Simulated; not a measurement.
# HfAs, PBE: a self-consistent calculation at fixed positions

Program: an electronic-structure code (development build), plane waves with its own PAW datasets. The cell is a known structure type with other elements put in, at an estimated volume. It was generated, and needn't be a real material.

## Input

Lengths are in Å, energies in eV and positions fractional. Keys for the starting density, mixing and convergence are left out.

```yaml
crystal:
  lattice:
    - [0.0, 2.793039, 2.793039]
    - [2.793039, 0.0, 2.793039]
    - [2.793039, 2.793039, 0.0]
  atoms:
    - { symbol: Hf, position: [0.0, 0.0, 0.0] }
    - { symbol: As, position: [0.5, 0.5, 0.5] }
kpoints:
  mp_grid: { grid: [6, 6, 6], shift: [0.0, 0.0, 0.0] }
magnetization:
  spin_polarized: false
scf:
  occupations: { method: cold, width: 0.1737 }
  lower_state_search: "off"
hamiltonian:
  pseudopotentials: { kind: paw }
  xc: pbe
basis:
  ecutwfc: 420
```

## Result

- Free energy: -20579.1599 eV per cell, -10289.5800 eV per atom (its zero depends on the PAW datasets)
- Energy extrapolated to zero smearing: -20579.1555 eV per cell
- Valence electrons: 41
- k-points at the start of the run: 16
- Spin: not polarised

Electrons near each atom are the smooth valence density's integral over a sphere (radii in Å: Hf 1.40, As 1.40). The spheres may overlap, only waves up to 11 Å⁻¹ are summed, and the values aren't ionic charges.

| Atom | Electrons |
|---|---|
| Hf 1 | 23.81 |
| As 2 | 14.30 |

Long-wave Fourier components of the smooth valence density, as the integral over the cell of the density times exp(-iG·r), in electrons:

| h k l | d, Å | Re | Im |
|---|---|---|---|
| 0 0 1 | 3.225 | 7.54 | 0.00 |
| 0 1 0 | 3.225 | 7.54 | 0.00 |
| 1 0 0 | 3.225 | 7.54 | 0.00 |
| 1 1 1 | 3.225 | 7.54 | 0.00 |
| 0 1 1 | 2.793 | 26.0 | 0.00 |
| 1 0 1 | 2.793 | 26.0 | 0.00 |
| 1 1 0 | 2.793 | 26.0 | 0.00 |
| 0 1 -1 | 1.975 | 19.0 | 0.00 |
| 1 0 -1 | 1.975 | 19.0 | 0.00 |
| 1 1 2 | 1.975 | 19.0 | 0.00 |
| 1 2 1 | 1.975 | 19.0 | 0.00 |
| 1 -1 0 | 1.975 | 19.0 | 0.00 |
| 2 1 1 | 1.975 | 19.0 | 0.00 |
| 0 1 2 | 1.684 | 3.79 | 0.00 |

This state isn't known to be the ground state.
